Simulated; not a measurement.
# Mg2H4, PBE with spin-orbit coupling: a self-consistent calculation at fixed positions

Program: an electronic-structure code (development build), plane waves with its own PAW datasets. The cell matches entry 2310000 of the Crystallography Open Database, at 0.965 times its volume per atom.

## Input

Lengths are in Å, energies in eV and positions fractional. Keys for the starting density, mixing and convergence are left out.

```yaml
crystal:
  lattice:
    - [4.5079545, 0.0, 0.0]
    - [0.0, 4.5079545, 0.0]
    - [0.0, 0.0, 2.98484734]
  atoms:
    - { symbol: Mg, position: [0.0, 0.0, 0.0] }
    - { symbol: Mg, position: [0.5, 0.5, 0.5] }
    - { symbol: H, position: [0.3051, 0.3051, 0.0] }
    - { symbol: H, position: [0.1949, 0.8051, 0.5] }
    - { symbol: H, position: [0.6949, 0.6949, 0.0] }
    - { symbol: H, position: [0.8051, 0.1949, 0.5] }
kpoints:
  mp_grid: { grid: [4, 4, 6], shift: [0.0, 0.0, 0.5] }
magnetization:
  noncollinear: true
  spin_orbit: true
scf:
  occupations: { method: fermi_dirac }
hamiltonian:
  pseudopotentials: { kind: paw_fr }
  xc: pbe
basis:
  ecutwfc: 420
```

## Result

- Free energy: -3912.2628 eV per cell, -652.0438 eV per atom (its zero depends on the PAW datasets)
- Energy extrapolated to zero smearing: -3912.2628 eV per cell
- Valence electrons: 24
- k-points at the start of the run: 18
- Spin: spinor wavefunctions, with every site's spin moment under 0.01 μB

Electrons near each atom are the smooth valence density's integral over a sphere (radii in Å: Mg 1.40, H 0.66). The spheres may overlap, only waves up to 11 Å⁻¹ are summed, and the values aren't ionic charges.

| Atom | Electrons |
|---|---|
| Mg 1 | 9.08 |
| Mg 2 | 9.08 |
| H 3 | 0.70 |
| H 4 | 0.70 |
| H 5 | 0.70 |
| H 6 | 0.70 |

Long-wave Fourier components of the smooth valence density, as its integral over the cell times exp(-iG·r), in electrons:

| h k l | d, Å | Re | Im |
|---|---|---|---|
| 1 1 0 | 3.188 | 14.9 | 0.00 |
| 1 -1 0 | 3.188 | 14.9 | 0.00 |
| 0 1 1 | 2.489 | 12.0 | 0.00 |
| 0 1 -1 | 2.489 | 12.0 | 0.00 |
| 1 0 1 | 2.489 | 12.0 | 0.00 |
| 1 0 -1 | 2.489 | 12.0 | 0.00 |
| 0 2 0 | 2.254 | 10.6 | 0.00 |
| 2 0 0 | 2.254 | 10.6 | 0.00 |
| 1 1 1 | 2.179 | -2.07 | 0.00 |
| 1 1 -1 | 2.179 | -2.07 | 0.00 |
| 1 -1 1 | 2.179 | 2.07 | 0.00 |
| 1 -1 -1 | 2.179 | 2.07 | 0.00 |
| 1 2 0 | 2.016 | 1.25 | 0.00 |
| 1 -2 0 | 2.016 | -1.25 | 0.00 |

This state isn't known to be the ground state.
